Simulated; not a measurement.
# GeSrP2O8, r2SCAN: a self-consistent calculation at fixed positions

Program: an electronic-structure code (development build), plane waves with its own PAW datasets. The cell matches entry 1563127 of the Crystallography Open Database, at 0.994 times its volume per atom.

## Input

Lengths are in Å, energies in eV and positions fractional. Keys for the starting density, mixing and convergence are left out.

```yaml
crystal:
  lattice:
    - [3.926725, 2.531027, 0.0]
    - [3.926725, -2.531027, 0.0]
    - [0.520307, 0.0, -7.323134]
  atoms:
    - { symbol: Ge, position: [0.0, 0.0, 0.0] }
    - { symbol: Sr, position: [0.0, 0.0, 0.5] }
    - { symbol: P, position: [0.3665, 0.3665, 0.794] }
    - { symbol: P, position: [0.6335, 0.6335, 0.206] }
    - { symbol: O, position: [0.232, 0.232, 0.9533] }
    - { symbol: O, position: [0.768, 0.768, 0.0467] }
    - { symbol: O, position: [0.3095, 0.3095, 0.6023] }
    - { symbol: O, position: [0.6905, 0.6905, 0.3977] }
    - { symbol: O, position: [0.7283, 0.2341, 0.8132] }
    - { symbol: O, position: [0.7659, 0.2717, 0.1868] }
    - { symbol: O, position: [0.2717, 0.7659, 0.1868] }
    - { symbol: O, position: [0.2341, 0.7283, 0.8132] }
kpoints:
  mp_grid: { grid: [4, 4, 3], shift: [0.0, 0.0, 0.0] }
magnetization:
  spin_polarized: false
scf:
  occupations: { method: fermi_dirac }
  lower_state_search: "off"
hamiltonian:
  pseudopotentials: { kind: paw }
  xc: r2scan
basis:
  ecutwfc: 500
```

## Result

- Free energy: -13934.7842 eV per cell, -1161.2320 eV per atom (its zero depends on the PAW datasets)
- Energy extrapolated to zero smearing: -13934.7842 eV per cell
- Valence electrons: 82
- k-points at the start of the run: 17
- Spin: not polarised

Electrons near each atom are the smooth valence density's integral over a sphere (radii in Å: Ge 1.40, Sr 1.40, P 1.39, O 0.95). The spheres may overlap, only waves up to 11 Å⁻¹ are summed, and the values aren't ionic charges.

| Atom | Electrons |
|---|---|
| Ge 1 | 14.56 |
| Sr 2 | 7.96 |
| P 3 | 9.90 |
| P 4 | 9.90 |
| O 5 | 6.03 |
| O 6 | 6.03 |
| O 7 | 5.93 |
| O 8 | 5.93 |
| O 9 | 5.99 |
| O 10 | 5.99 |
| O 11 | 5.99 |
| O 12 | 5.99 |

Long-wave Fourier components of the smooth valence density, as the integral over the cell of the density times exp(-iG·r), in electrons:

| h k l | d, Å | Re | Im |
|---|---|---|---|
| 0 0 1 | 7.323 | 17.2 | 0.00 |
| 0 1 0 | 4.252 | 10.8 | 0.00 |
| 1 0 0 | 4.252 | 10.8 | 0.00 |
| 1 1 0 | 3.917 | 18.4 | 0.00 |
| 0 1 1 | 3.740 | 19.6 | 0.00 |
| 1 0 1 | 3.740 | 19.6 | 0.00 |
| 0 0 2 | 3.662 | 9.50 | 0.00 |
| 1 0 -1 | 3.617 | -3.74 | 0.00 |
| 0 1 -1 | 3.617 | -3.74 | 0.00 |
| 1 1 1 | 3.560 | -2.98 | 0.00 |
| 1 1 -1 | 3.356 | 19.5 | 0.00 |
| 1 0 2 | 2.829 | 12.9 | 0.00 |
| 0 1 2 | 2.829 | 12.9 | 0.00 |
| 1 1 2 | 2.775 | -4.48 | 0.00 |

This state isn't known to be the ground state.
